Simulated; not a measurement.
# Br3Se4, PBE: a self-consistent calculation at fixed positions

Program: an electronic-structure code (development build), plane waves with its own PAW datasets. The cell is a crystal's, with a point defect. It was generated, and needn't be a real material.

## Input

Lengths are in Å, energies in eV and positions fractional. Keys for the starting density, mixing and convergence are left out.

```yaml
crystal:
  lattice:
    - [-14.145237, -0.014459, -0.004069]
    - [-0.002698, -3.376372, 2.662085]
    - [0.004233, 3.386624, 2.675108]
  atoms:
    - { symbol: Br, position: [0.839273, 0.917638, 0.011402] }
    - { symbol: Br, position: [0.671266, 0.483672, 0.56398] }
    - { symbol: Br, position: [0.342708, 0.579136, 0.39587] }
    - { symbol: Se, position: [0.936632, 0.186396, 0.542025] }
    - { symbol: Se, position: [0.046639, 0.42906, 0.203268] }
    - { symbol: Se, position: [0.549618, 0.616506, 0.926108] }
    - { symbol: Se, position: [0.460412, 0.90124, 0.667551] }
kpoints:
  mp_grid: { grid: [2, 4, 4], shift: [0.0, 0.5, 0.5] }
magnetization:
  spin_polarized: false
scf:
  occupations: { method: fermi_dirac }
  lower_state_search: "off"
hamiltonian:
  pseudopotentials: { kind: paw }
  xc: pbe
basis:
  ecutwfc: 420
```

## Result

- Free energy: -30224.8243 eV per cell, -4317.8320 eV per atom (its zero depends on the PAW datasets)
- Energy extrapolated to zero smearing: -30224.7797 eV per cell
- Valence electrons: 85
- k-points at the start of the run: 16
- Spin: not polarised

Electrons near each atom are the smooth valence density's integral over a sphere (radii in Å: Br 1.40, Se 1.40). The spheres may overlap, only waves up to 11 Å⁻¹ are summed, and the values aren't ionic charges.

| Atom | Electrons |
|---|---|
| Br 1 | 5.93 |
| Br 2 | 6.06 |
| Br 3 | 6.07 |
| Se 4 | 14.58 |
| Se 5 | 14.66 |
| Se 6 | 15.06 |
| Se 7 | 15.08 |

Long-wave Fourier components of the smooth valence density, as its integral over the cell times exp(-iG·r), in electrons:

| h k l | d, Å | Re | Im |
|---|---|---|---|
| 1 0 0 | 14.145 | -3.93 | 8.48 |
| 2 0 0 | 7.073 | 39.1 | 6.64 |
| 3 0 0 | 4.715 | 0.56 | 2.99 |
| 0 0 1 | 4.197 | -6.60 | 6.60 |
| 0 1 0 | 4.182 | -9.97 | 2.58 |
| 1 0 -1 | 4.026 | 0.70 | 26.2 |
| 1 0 1 | 4.022 | -13.5 | -21.8 |
| 1 1 0 | 4.011 | 0.91 | -28.3 |
| 1 -1 0 | 4.009 | -3.91 | 32.9 |
| 2 0 -1 | 3.612 | 6.66 | -21.7 |
| 2 0 1 | 3.607 | -7.15 | -9.25 |
| 2 1 0 | 3.601 | 0.19 | 21.2 |
| 2 -1 0 | 3.598 | -5.27 | 22.6 |
| 4 0 0 | 3.536 | 8.37 | -2.57 |

This state isn't known to be the ground state.
